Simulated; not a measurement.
# Re2, a composed functional: a self-consistent calculation at fixed positions

Program: an electronic-structure code (development build), plane waves with its own PAW datasets. The cell is disordered. It was generated, and needn't be a real material.

## Input

Lengths are in Å, energies in eV and positions fractional. Keys for the starting density, mixing and convergence are left out.

```yaml
crystal:
  lattice:
    - [3.011539, -0.141269, 0.407166]
    - [-0.243494, 3.107371, 0.194052]
    - [-0.139279, -0.697603, 2.900592]
  atoms:
    - { symbol: Re, position: [0.182157, 0.773905, 0.816348] }
    - { symbol: Re, position: [0.701595, 0.292034, 0.260396] }
kpoints:
  mp_grid: { grid: [6, 6, 6], shift: [0.0, 0.5, 0.5] }
magnetization:
  spin_polarized: false
scf:
  occupations: { method: fermi_dirac }
  lower_state_search: "off"
hamiltonian:
  pseudopotentials: { kind: paw }
  xc: { exchange: { b88: 0.41, slater: 0.59 }, correlation: vwn5 }
basis:
  ecutwfc: 420
```

## Result

- Free energy: -21531.1372 eV per cell, -10765.5686 eV per atom (its zero depends on the PAW datasets)
- Energy extrapolated to zero smearing: -21531.1104 eV per cell
- Valence electrons: 30
- k-points at the start of the run: 108
- Spin: not polarised

Electrons near each atom are the smooth valence density's integral over a sphere (radii in Å: Re 1.40). The spheres may overlap, only waves up to 11 Å⁻¹ are summed, and the values aren't ionic charges.

| Atom | Electrons |
|---|---|
| Re 1 | 14.38 |
| Re 2 | 14.38 |

Long-wave Fourier components of the smooth valence density, as its integral over the cell times exp(-iG·r), in electrons:

| h k l | d, Å | Re | Im |
|---|---|---|---|
| 0 1 0 | 3.063 | -0.96 | 0.20 |
| 1 0 0 | 3.013 | 0.97 | 0.37 |
| 0 0 1 | 2.935 | 2.81 | -0.69 |
| 0 1 -1 | 2.311 | 11.4 | 0.39 |
| 1 -1 0 | 2.265 | -9.57 | -6.16 |
| 1 0 1 | 2.188 | 10.5 | 1.32 |
| 1 1 0 | 2.047 | 9.26 | 1.48 |
| 1 0 -1 | 2.026 | -7.41 | -5.13 |
| 1 -1 1 | 1.968 | -1.45 | -0.50 |
| 0 1 1 | 1.968 | -7.81 | 3.76 |
| 1 1 -1 | 1.723 | 1.74 | 0.73 |
| 1 -1 -1 | 1.658 | -0.74 | -0.78 |
| 1 1 1 | 1.638 | 0.32 | -0.03 |
| 0 2 0 | 1.531 | -4.30 | 1.89 |

This state isn't known to be the ground state.
